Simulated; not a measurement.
# Na8O6Ni2, PBEsol: a self-consistent calculation at fixed positions

Program: an electronic-structure code (development build), plane waves with its own PAW datasets. The cell is a known structure type with other elements put in, at an estimated volume. It was generated, and needn't be a real material.

## Input

Lengths are in Å, energies in eV and positions fractional. Keys for the starting density, mixing and convergence are left out.

```yaml
crystal:
  lattice:
    - [0.0, 5.83601, 0.0]
    - [5.579689, -2.918005, 0.0]
    - [3.351549, 0.0, -7.541874]
  atoms:
    - { symbol: Na, position: [0.304, 0.294, 0.509] }
    - { symbol: Na, position: [0.99, 0.294, 0.009] }
    - { symbol: O, position: [0.335, 0.664, 0.87] }
    - { symbol: O, position: [0.329, 0.664, 0.37] }
    - { symbol: Na, position: [0.937, 0.566, 0.342] }
    - { symbol: Na, position: [0.629, 0.566, 0.842] }
    - { symbol: Ni, position: [0.6627, 0.0234, 0.7082] }
    - { symbol: Ni, position: [0.3607, 0.0234, 0.2082] }
    - { symbol: O, position: [0.915, 0.936, 0.654] }
    - { symbol: O, position: [0.021, 0.936, 0.154] }
    - { symbol: Na, position: [0.744, 0.846, 0.429] }
    - { symbol: Na, position: [0.102, 0.846, 0.929] }
    - { symbol: O, position: [0.679, 0.326, 0.641] }
    - { symbol: O, position: [0.647, 0.326, 0.141] }
    - { symbol: Na, position: [0.135, 0.694, 0.6] }
    - { symbol: Na, position: [0.559, 0.694, 0.1] }
kpoints:
  mp_grid: { grid: [4, 4, 3], shift: [0.0, 0.0, 0.0] }
magnetization:
  spin_polarized: false
scf:
  occupations: { method: fermi_dirac }
  lower_state_search: "off"
hamiltonian:
  pseudopotentials: { kind: paw }
  xc: pbesol
basis:
  ecutwfc: 420
```

## Result

- Free energy: -26782.4975 eV per cell, -1673.9061 eV per atom (its zero depends on the PAW datasets)
- Energy extrapolated to zero smearing: -26782.2302 eV per cell
- Valence electrons: 144
- k-points at the start of the run: 17
- Spin: not polarised

Electrons near each atom are the smooth valence density's integral over a sphere (radii in Å: Na 1.40, O 0.95, Ni 1.38). The spheres may overlap, only waves up to 11 Å⁻¹ are summed, and the values aren't ionic charges.

| Atom | Electrons |
|---|---|
| Na 1 | 8.49 |
| Na 2 | 8.49 |
| O 3 | 5.57 |
| O 4 | 5.57 |
| Na 5 | 8.68 |
| Na 6 | 8.68 |
| Ni 7 | 18.15 |
| Ni 8 | 18.15 |
| O 9 | 5.60 |
| O 10 | 5.60 |
| Na 11 | 8.42 |
| Na 12 | 8.42 |
| O 13 | 5.59 |
| O 14 | 5.59 |
| Na 15 | 8.37 |
| Na 16 | 8.37 |

Long-wave Fourier components of the smooth valence density, as its integral over the cell times exp(-iG·r), in electrons:

| h k l | d, Å | Re | Im |
|---|---|---|---|
| 0 1 0 | 5.099 | 16.1 | 18.4 |
| 1 0 0 | 5.065 | -8.73 | 5.07 |
| 1 -1 0 | 5.065 | -8.73 | -5.07 |
| 1 0 1 | 4.663 | -21.0 | -3.09 |
| 1 -1 -1 | 4.663 | 21.0 | -3.09 |
| 0 1 2 | 3.877 | -42.2 | -26.1 |
| 1 0 -1 | 3.860 | 17.1 | -4.54 |
| 1 -1 1 | 3.860 | -17.1 | -4.54 |
| 0 0 2 | 3.771 | -9.78 | -15.1 |
| 1 0 2 | 3.368 | 25.4 | -4.42 |
| 1 -1 -2 | 3.368 | 25.4 | 4.42 |
| 1 1 1 | 3.134 | -7.27 | -14.3 |
| 1 -2 -1 | 3.134 | 7.27 | -14.3 |
| 1 1 0 | 2.937 | 2.21 | 5.19 |

This state isn't known to be the ground state.
